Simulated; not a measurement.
# Si2Mo2PrCAlLi2Pd, r2SCAN: a self-consistent calculation at fixed positions

Program: an electronic-structure code (development build), plane waves with its own PAW datasets. The cell is a stack of two films. It was generated, and needn't be a real material.

## Input

Lengths are in Å, energies in eV and positions fractional. Keys for the starting density, mixing and convergence are left out.

```yaml
crystal:
  lattice:
    - [4.280371, -0.003877, -0.00801]
    - [0.00523, -5.792978, -0.007413]
    - [-0.013019, 0.008932, 6.959007]
  atoms:
    - { symbol: Si, position: [0.523312, 0.397271, 0.147391] }
    - { symbol: Si, position: [0.521774, 0.840965, 0.151841] }
    - { symbol: Mo, position: [0.012522, 0.127278, 0.1456] }
    - { symbol: Mo, position: [0.510011, 0.117121, 0.440916] }
    - { symbol: Pr, position: [0.031779, 0.614163, 0.436613] }
    - { symbol: C, position: [0.018141, 0.118594, 0.439241] }
    - { symbol: Al, position: [0.546233, 0.994716, 0.791015] }
    - { symbol: Li, position: [0.550398, 0.488052, 0.786938] }
    - { symbol: Li, position: [0.052808, 0.245713, 0.788136] }
    - { symbol: Pd, position: [0.067052, 0.743757, 0.788741] }
kpoints:
  mp_grid: { grid: [4, 3, 3], shift: [0.0, 0.0, 0.0] }
magnetization:
  spin_polarized: false
scf:
  occupations: { method: fermi_dirac }
  lower_state_search: standard
hamiltonian:
  pseudopotentials: { kind: paw }
  xc: r2scan
basis:
  ecutwfc: 500
```

## Result

- Free energy: -26348.9355 eV per cell, -2634.8936 eV per atom (its zero depends on the PAW datasets)
- Energy extrapolated to zero smearing: -26348.7187 eV per cell
- Valence electrons: 80
- k-points at the start of the run: 19
- Spin: not polarised

Electrons near each atom are the smooth valence density's integral over a sphere (radii in Å: Si 1.40, Mo 1.40, Pr 1.40, C 1.06, Al 1.40, Li 1.40, Pd 1.40). The spheres may overlap, only waves up to 11 Å⁻¹ are summed, and the values aren't ionic charges.

| Atom | Electrons |
|---|---|
| Si 1 | 3.35 |
| Si 2 | 3.36 |
| Mo 3 | 12.68 |
| Mo 4 | 12.78 |
| Pr 5 | 10.43 |
| C 6 | 3.78 |
| Al 7 | 2.19 |
| Li 8 | 2.88 |
| Li 9 | 2.93 |
| Pd 10 | 17.39 |

Long-wave Fourier components of the smooth valence density, as its integral over the cell times exp(-iG·r), in electrons:

| h k l | d, Å | Re | Im |
|---|---|---|---|
| 0 0 1 | 6.959 | -7.82 | -1.63 |
| 0 1 0 | 5.793 | 10.1 | 1.77 |
| 0 1 -1 | 4.458 | 18.8 | 9.92 |
| 0 1 1 | 4.447 | -18.3 | -5.76 |
| 1 0 0 | 4.280 | 18.7 | -7.10 |
| 1 0 -1 | 3.652 | 1.49 | -6.28 |
| 1 0 1 | 3.640 | 10.4 | 5.60 |
| 0 0 2 | 3.479 | -5.98 | 9.30 |
| 1 1 0 | 3.446 | 2.86 | 12.2 |
| 1 -1 0 | 3.440 | -7.45 | -11.3 |
| 1 1 -1 | 3.093 | 22.0 | -13.2 |
| 1 -1 -1 | 3.085 | 0.30 | 11.7 |
| 1 1 1 | 3.082 | 0.65 | -5.83 |
| 1 -1 1 | 3.082 | 22.6 | 2.13 |

This state isn't known to be the ground state.
